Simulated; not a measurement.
# O4Br4In4, PBE: a self-consistent calculation at fixed positions

Program: an electronic-structure code (development build), plane waves with its own PAW datasets. The cell is a known structure type with other elements put in, then strained and with its atoms displaced. It was generated, and needn't be a real material.

## Input

Lengths are in Å, energies in eV and positions fractional. Keys for the starting density, mixing and convergence are left out.

```yaml
crystal:
  lattice:
    - [-4.814866, 0.14978, 4.034597]
    - [4.776667, -0.016824, 3.989251]
    - [-0.120645, 5.989302, 4.108124]
  atoms:
    - { symbol: O, position: [0.741586, 0.986696, 0.526405] }
    - { symbol: O, position: [0.01437, 0.254202, 0.977573] }
    - { symbol: O, position: [0.265248, 0.012786, 0.477197] }
    - { symbol: O, position: [0.990286, 0.736954, 0.024135] }
    - { symbol: Br, position: [0.492476, 0.500443, 0.000167] }
    - { symbol: Br, position: [0.999153, 0.49844, 0.506097] }
    - { symbol: Br, position: [0.503185, 0.496843, 0.499955] }
    - { symbol: Br, position: [0.502771, 0.000165, 0.997629] }
    - { symbol: In, position: [0.675975, 0.327802, 0.241322] }
    - { symbol: In, position: [0.068977, 0.912357, 0.259284] }
    - { symbol: In, position: [0.330827, 0.678432, 0.74634] }
    - { symbol: In, position: [0.931079, 0.07353, 0.743671] }
kpoints:
  mp_grid: { grid: [4, 4, 3], shift: [0.0, 0.5, 0.0] }
magnetization:
  spin_polarized: false
scf:
  occupations: { method: fermi_dirac }
  lower_state_search: "off"
hamiltonian:
  pseudopotentials: { kind: paw }
  xc: pbe
basis:
  ecutwfc: 420
```

## Result

- Free energy: -35790.1055 eV per cell, -2982.5088 eV per atom (its zero depends on the PAW datasets)
- Energy extrapolated to zero smearing: -35790.0905 eV per cell
- Valence electrons: 104
- k-points at the start of the run: 24
- Spin: not polarised

Electrons near each atom are the smooth valence density's integral over a sphere (radii in Å: O 0.95, Br 1.40, In 1.40). The spheres may overlap, only waves up to 11 Å⁻¹ are summed, and the values aren't ionic charges.

| Atom | Electrons |
|---|---|
| O 1 | 5.46 |
| O 2 | 5.44 |
| O 3 | 5.46 |
| O 4 | 5.46 |
| Br 5 | 6.28 |
| Br 6 | 6.32 |
| Br 7 | 6.31 |
| Br 8 | 6.31 |
| In 9 | 11.30 |
| In 10 | 11.33 |
| In 11 | 11.32 |
| In 12 | 11.32 |

Long-wave Fourier components of the smooth valence density, as the integral over the cell of the density times exp(-iG·r), in electrons:

| h k l | d, Å | Re | Im |
|---|---|---|---|
| 0 0 1 | 5.918 | -0.68 | 0.38 |
| 1 0 1 | 5.586 | 8.20 | 0.05 |
| 0 1 1 | 5.447 | -9.03 | 0.14 |
| 0 1 0 | 5.434 | 8.67 | 0.85 |
| 1 0 0 | 5.374 | 8.87 | 0.04 |
| 1 -1 0 | 4.793 | 0.55 | -0.35 |
| 1 1 1 | 4.010 | 1.23 | 0.11 |
| 1 -1 1 | 3.789 | -32.1 | 0.57 |
| 1 -1 -1 | 3.664 | 30.4 | -0.51 |
| 1 0 2 | 3.399 | -1.32 | 0.01 |
| 1 1 2 | 3.371 | -29.6 | -0.73 |
| 0 1 2 | 3.321 | -3.17 | 0.13 |
| 0 1 -1 | 3.312 | 1.30 | -1.30 |
| 1 1 0 | 3.271 | 29.2 | 0.23 |

This state isn't known to be the ground state.
